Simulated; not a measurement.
# Mn2Sb4O12, PBE: a self-consistent calculation at fixed positions

Program: an electronic-structure code (development build), plane waves with its own PAW datasets. The cell is a slab in vacuum. It was generated, and needn't be a real material.

## Input

Lengths are in Å, energies in eV and positions fractional. Keys for the starting density, mixing and convergence are left out.

```yaml
crystal:
  lattice:
    - [5.357894, 0.0, 0.0]
    - [-0.088673, -4.702802, 0.0]
    - [0.0, 0.0, 21.833795]
  atoms:
    - { symbol: Mn, position: [0.597759, 0.999238, 0.180083] }
    - { symbol: Mn, position: [0.102241, 0.963821, 0.391114] }
    - { symbol: Sb, position: [0.099739, 0.483265, 0.107013] }
    - { symbol: Sb, position: [0.618788, 0.494566, 0.320055] }
    - { symbol: Sb, position: [0.58548, 0.489465, 0.036629] }
    - { symbol: Sb, position: [0.124807, 0.483921, 0.246237] }
    - { symbol: O, position: [0.970871, 0.240968, 0.176111] }
    - { symbol: O, position: [0.482474, 0.211095, 0.388785] }
    - { symbol: O, position: [0.895668, 0.258536, 0.039932] }
    - { symbol: O, position: [0.397601, 0.252008, 0.24508] }
    - { symbol: O, position: [0.415539, 0.282893, 0.1015] }
    - { symbol: O, position: [0.906409, 0.249396, 0.310804] }
    - { symbol: O, position: [0.771283, 0.726003, 0.103015] }
    - { symbol: O, position: [0.278818, 0.718546, 0.311077] }
    - { symbol: O, position: [0.229556, 0.720499, 0.171379] }
    - { symbol: O, position: [0.744137, 0.701019, 0.388778] }
    - { symbol: O, position: [0.253661, 0.740151, 0.040077] }
    - { symbol: O, position: [0.766685, 0.722396, 0.249656] }
kpoints:
  mp_grid: { grid: [4, 4, 1], shift: [0.0, 0.5, 0.0] }
magnetization:
  spin_polarized: false
scf:
  occupations: { method: fermi_dirac }
  lower_state_search: "off"
hamiltonian:
  pseudopotentials: { kind: paw }
  xc: pbe
basis:
  ecutwfc: 420
```

## Result

- Free energy: -40526.3679 eV per cell, -2251.4649 eV per atom (its zero depends on the PAW datasets)
- Energy extrapolated to zero smearing: -40525.9433 eV per cell
- Valence electrons: 162
- k-points at the start of the run: 8
- Spin: not polarised

Electrons near each atom are the smooth valence density's integral over a sphere (radii in Å: Mn 1.40, Sb 1.40, O 0.95). The spheres may overlap, only waves up to 11 Å⁻¹ are summed, and the values aren't ionic charges.

| Atom | Electrons |
|---|---|
| Mn 1 | 13.82 |
| Mn 2 | 13.62 |
| Sb 3 | 13.82 |
| Sb 4 | 13.64 |
| Sb 5 | 13.42 |
| Sb 6 | 13.81 |
| O 7 | 5.68 |
| O 8 | 5.43 |
| O 9 | 5.61 |
| O 10 | 5.74 |
| O 11 | 5.77 |
| O 12 | 5.66 |
| O 13 | 5.62 |
| O 14 | 5.66 |
| O 15 | 5.74 |
| O 16 | 5.58 |
| O 17 | 5.56 |
| O 18 | 5.62 |

Long-wave Fourier components of the smooth valence density, as its integral over the cell times exp(-iG·r), in electrons:

| h k l | d, Å | Re | Im |
|---|---|---|---|
| 0 0 1 | 21.834 | 28.1 | -115 |
| 0 0 2 | 10.917 | -24.9 | -14.0 |
| 0 0 3 | 7.278 | 18.3 | -23.6 |
| 0 0 4 | 5.458 | -14.2 | -19.5 |
| 1 0 0 | 5.357 | -0.80 | -0.59 |
| 1 0 1 | 5.203 | -5.90 | -0.42 |
| 1 0 -1 | 5.203 | -2.32 | 1.77 |
| 1 0 2 | 4.809 | -4.89 | 2.57 |
| 1 0 -2 | 4.809 | 1.09 | 2.18 |
| 0 1 0 | 4.703 | -26.5 | -0.92 |
| 0 1 1 | 4.597 | -21.9 | 12.7 |
| 0 1 -1 | 4.597 | -20.2 | -19.7 |
| 0 0 5 | 4.367 | 8.57 | -6.43 |
| 0 1 2 | 4.319 | -2.72 | 12.7 |

This state isn't known to be the ground state.
